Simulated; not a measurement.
# Pd5TlSe, PBE: a self-consistent calculation at fixed positions

Program: an electronic-structure code (development build), plane waves with its own PAW datasets. The cell is a known structure type with other elements put in, then strained and with its atoms displaced. It was generated, and needn't be a real material.

## Input

Lengths are in Å, energies in eV and positions fractional. Keys for the starting density, mixing and convergence are left out.

```yaml
crystal:
  lattice:
    - [4.188455, -0.003115, 0.024203]
    - [-0.003115, 4.155494, -0.040845]
    - [0.04251, -0.071737, 7.389891]
  atoms:
    - { symbol: Pd, position: [0.495801, 0.005977, 0.721574] }
    - { symbol: Pd, position: [0.000512, 0.503514, 0.728343] }
    - { symbol: Pd, position: [0.496141, 0.007152, 0.277985] }
    - { symbol: Pd, position: [0.999808, 0.492768, 0.277156] }
    - { symbol: Pd, position: [0.011484, 0.001376, 0.990359] }
    - { symbol: Tl, position: [0.495205, 0.49782, 0.997263] }
    - { symbol: Se, position: [0.000736, 0.000711, 0.507586] }
kpoints:
  mp_grid: { grid: [4, 4, 3], shift: [0.0, 0.5, 0.0] }
magnetization:
  spin_polarized: false
scf:
  occupations: { method: methfessel_paxton, width: 0.2667 }
  lower_state_search: "off"
hamiltonian:
  pseudopotentials: { kind: paw }
  xc: pbe
basis:
  ecutwfc: 420
```

## Result

- Free energy: -51778.7468 eV per cell, -7396.9638 eV per atom (its zero depends on the PAW datasets)
- Energy extrapolated to zero smearing: -51778.7414 eV per cell
- Valence electrons: 119
- k-points at the start of the run: 24
- Spin: not polarised

Electrons near each atom are the smooth valence density's integral over a sphere (radii in Å: Pd 1.40, Tl 1.40, Se 1.40). The spheres may overlap, only waves up to 11 Å⁻¹ are summed, and the values aren't ionic charges.

| Atom | Electrons |
|---|---|
| Pd 1 | 17.24 |
| Pd 2 | 17.24 |
| Pd 3 | 17.17 |
| Pd 4 | 17.17 |
| Pd 5 | 17.20 |
| Tl 6 | 11.35 |
| Se 7 | 15.06 |

Long-wave Fourier components of the smooth valence density, as its integral over the cell times exp(-iG·r), in electrons:

| h k l | d, Å | Re | Im |
|---|---|---|---|
| 0 0 1 | 7.388 | 2.40 | 1.98 |
| 1 0 0 | 4.188 | 17.8 | -2.12 |
| 0 1 0 | 4.155 | 17.8 | -1.81 |
| 0 0 2 | 3.694 | -16.9 | 1.57 |
| 1 0 1 | 3.662 | -6.25 | 0.28 |
| 0 1 -1 | 3.652 | -6.65 | -1.07 |
| 1 0 -1 | 3.626 | -6.51 | -2.33 |
| 0 1 1 | 3.592 | -8.49 | 1.22 |
| 1 -1 0 | 2.952 | -17.0 | -1.87 |
| 1 1 0 | 2.948 | -17.0 | -0.61 |
| 0 1 -2 | 2.788 | 14.8 | 1.51 |
| 1 0 2 | 2.786 | 14.5 | 0.43 |
| 1 -1 1 | 2.762 | 14.6 | 0.80 |
| 1 0 -2 | 2.755 | 14.2 | -1.37 |

This state isn't known to be the ground state.
